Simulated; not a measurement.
# Fe2Cl4, r2SCAN +U: a self-consistent calculation at fixed positions

Program: an electronic-structure code (development build), plane waves with its own PAW datasets. The cell is a known structure type with other elements put in, at an estimated volume. It was generated, and needn't be a real material.

## Input

Lengths are in Å, energies in eV and positions fractional. Keys for the starting density, mixing and convergence are left out.

```yaml
crystal:
  lattice:
    - [5.82723403, 0.0, 0.0]
    - [0.0, 5.82723403, 0.0]
    - [0.0, 0.0, 3.83054206]
  atoms:
    - { symbol: Fe, position: [0.0, 0.0, 0.0], spin: 4.0 }
    - { symbol: Fe, position: [0.5, 0.5, 0.5], spin: -4.0 }
    - { symbol: Cl, position: [0.304, 0.304, 0.0] }
    - { symbol: Cl, position: [0.696, 0.696, 0.0] }
    - { symbol: Cl, position: [0.804, 0.196, 0.5] }
    - { symbol: Cl, position: [0.196, 0.804, 0.5] }
kpoints:
  mp_grid: { grid: [3, 3, 5], shift: [0.0, 0.0, 0.5] }
magnetization:
  spin_polarized: true
scf:
  occupations: { method: fermi_dirac }
hamiltonian:
  pseudopotentials: { kind: paw }
  xc: r2scan
  hubbard:
    projectors: all-electron-ortho-atomic
    sites: [{ species: Fe, l: d, u_eff: 2.62 }]
basis:
  ecutwfc: 500
```

## Result

- Free energy: -13311.4728 eV per cell, -2218.5788 eV per atom (its zero depends on the PAW datasets)
- Energy extrapolated to zero smearing: -13311.4728 eV per cell
- Valence electrons: 60
- k-points at the start of the run: 12
- Spin: collinear
- Total spin moment of the cell: about 0.0 μB

Electrons near each atom are the smooth valence density's integral over a sphere (radii in Å: Fe 1.40, Cl 1.28). The spheres may overlap, only waves up to 11 Å⁻¹ are summed, and the values aren't ionic charges. The spin moments are the program's own, from other spheres that don't overlap.

| Atom | Electrons | Spin moment, μB |
|---|---|---|
| Fe 1 | 14.93 | 3.63 |
| Fe 2 | 14.93 | -3.63 |
| Cl 3 | 6.29 | -0.01 |
| Cl 4 | 6.29 | -0.01 |
| Cl 5 | 6.29 | 0.01 |
| Cl 6 | 6.29 | 0.01 |

Long-wave Fourier components of the smooth valence density, as the integral over the cell of the density times exp(-iG·r), in electrons:

| h k l | d, Å | Re | Im |
|---|---|---|---|
| 1 1 0 | 4.120 | 27.8 | 0.00 |
| 1 -1 0 | 4.120 | 27.8 | 0.00 |
| 0 1 1 | 3.201 | 18.1 | 0.00 |
| 0 1 -1 | 3.201 | 18.1 | 0.00 |
| 1 0 1 | 3.201 | 18.1 | 0.00 |
| 1 0 -1 | 3.201 | 18.1 | 0.00 |
| 0 2 0 | 2.914 | 11.8 | 0.00 |
| 2 0 0 | 2.914 | 11.8 | 0.00 |
| 1 1 1 | 2.805 | -11.2 | 0.00 |
| 1 1 -1 | 2.805 | -11.2 | 0.00 |
| 1 -1 1 | 2.805 | 11.2 | 0.00 |
| 1 -1 -1 | 2.805 | 11.2 | 0.00 |
| 1 2 0 | 2.606 | 6.78 | 0.00 |
| 1 -2 0 | 2.606 | -6.78 | 0.00 |

This state isn't known to be the ground state.
